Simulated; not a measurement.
# Si6Ag4Li5Hf, r2SCAN: a self-consistent calculation at fixed positions

Program: an electronic-structure code (development build), plane waves with its own PAW datasets. The cell is a crystal's, with a point defect. It was generated, and needn't be a real material.

## Input

Lengths are in Å, energies in eV and positions fractional. Keys for the starting density, mixing and convergence are left out.

```yaml
crystal:
  lattice:
    - [6.250351, -0.01249, -0.084228]
    - [-0.01249, 6.258718, -0.074514]
    - [-0.085744, -0.075855, 5.995494]
  atoms:
    - { symbol: Si, position: [0.249067, 0.22781, 0.240804] }
    - { symbol: Si, position: [0.267955, 0.283966, 0.73862] }
    - { symbol: Si, position: [0.74714, 0.738069, 0.712351] }
    - { symbol: Si, position: [0.747976, 0.755768, 0.257015] }
    - { symbol: Ag, position: [0.994766, 0.993278, 0.983562] }
    - { symbol: Ag, position: [0.503664, 0.988653, 0.486075] }
    - { symbol: Ag, position: [0.5039, 0.488469, 0.00363] }
    - { symbol: Ag, position: [0.023228, 0.499916, 0.518431] }
    - { symbol: Li, position: [0.015856, 0.994741, 0.480374] }
    - { symbol: Li, position: [0.501761, 0.028908, 0.004039] }
    - { symbol: Li, position: [0.519531, 0.498055, 0.507295] }
    - { symbol: Li, position: [0.000257, 0.482301, 0.003908] }
    - { symbol: Si, position: [0.275467, 0.756942, 0.243141] }
    - { symbol: Si, position: [0.768347, 0.263429, 0.736374] }
    - { symbol: Li, position: [0.742212, 0.237302, 0.267305] }
    - { symbol: Hf, position: [0.265985, 0.729072, 0.734506] }
kpoints:
  mp_grid: { grid: [3, 3, 3], shift: [0.0, 0.5, 0.0] }
magnetization:
  spin_polarized: false
scf:
  occupations: { method: fermi_dirac }
  lower_state_search: "off"
hamiltonian:
  pseudopotentials: { kind: paw }
  xc: r2scan
basis:
  ecutwfc: 500
```

## Result

- Free energy: -51005.0931 eV per cell, -3187.8183 eV per atom (its zero depends on the PAW datasets)
- Energy extrapolated to zero smearing: -51005.0061 eV per cell
- Valence electrons: 141
- k-points at the start of the run: 14
- Spin: not polarised

Electrons near each atom are the smooth valence density's integral over a sphere (radii in Å: Si 1.40, Ag 1.40, Li 1.40, Hf 1.40). The spheres may overlap, only waves up to 11 Å⁻¹ are summed, and the values aren't ionic charges.

| Atom | Electrons |
|---|---|
| Si 1 | 3.25 |
| Si 2 | 3.39 |
| Si 3 | 3.31 |
| Si 4 | 3.23 |
| Ag 5 | 18.27 |
| Ag 6 | 18.46 |
| Ag 7 | 18.39 |
| Ag 8 | 18.52 |
| Li 9 | 3.02 |
| Li 10 | 2.99 |
| Li 11 | 3.26 |
| Li 12 | 2.96 |
| Si 13 | 3.33 |
| Si 14 | 3.24 |
| Li 15 | 2.85 |
| Hf 16 | 24.21 |

Long-wave Fourier components of the smooth valence density, as its integral over the cell times exp(-iG·r), in electrons:

| h k l | d, Å | Re | Im |
|---|---|---|---|
| 0 1 0 | 6.257 | -3.37 | 20.6 |
| 1 0 0 | 6.248 | -3.20 | -21.6 |
| 0 0 1 | 5.992 | -3.37 | 21.9 |
| 1 -1 0 | 4.431 | -18.2 | 6.54 |
| 1 1 0 | 4.412 | 19.3 | 3.51 |
| 1 0 -1 | 4.386 | -18.6 | 0.63 |
| 0 1 -1 | 4.382 | 19.0 | 1.48 |
| 0 1 1 | 4.276 | -18.2 | -10.1 |
| 1 0 1 | 4.266 | 19.3 | 6.61 |
| 1 1 -1 | 3.617 | 47.7 | -17.3 |
| 1 -1 -1 | 3.567 | 54.0 | 11.1 |
| 1 -1 1 | 3.559 | 44.7 | -20.8 |
| 1 1 1 | 3.491 | 44.2 | 18.5 |
| 0 2 0 | 3.129 | 33.1 | 0.12 |

This state isn't known to be the ground state.
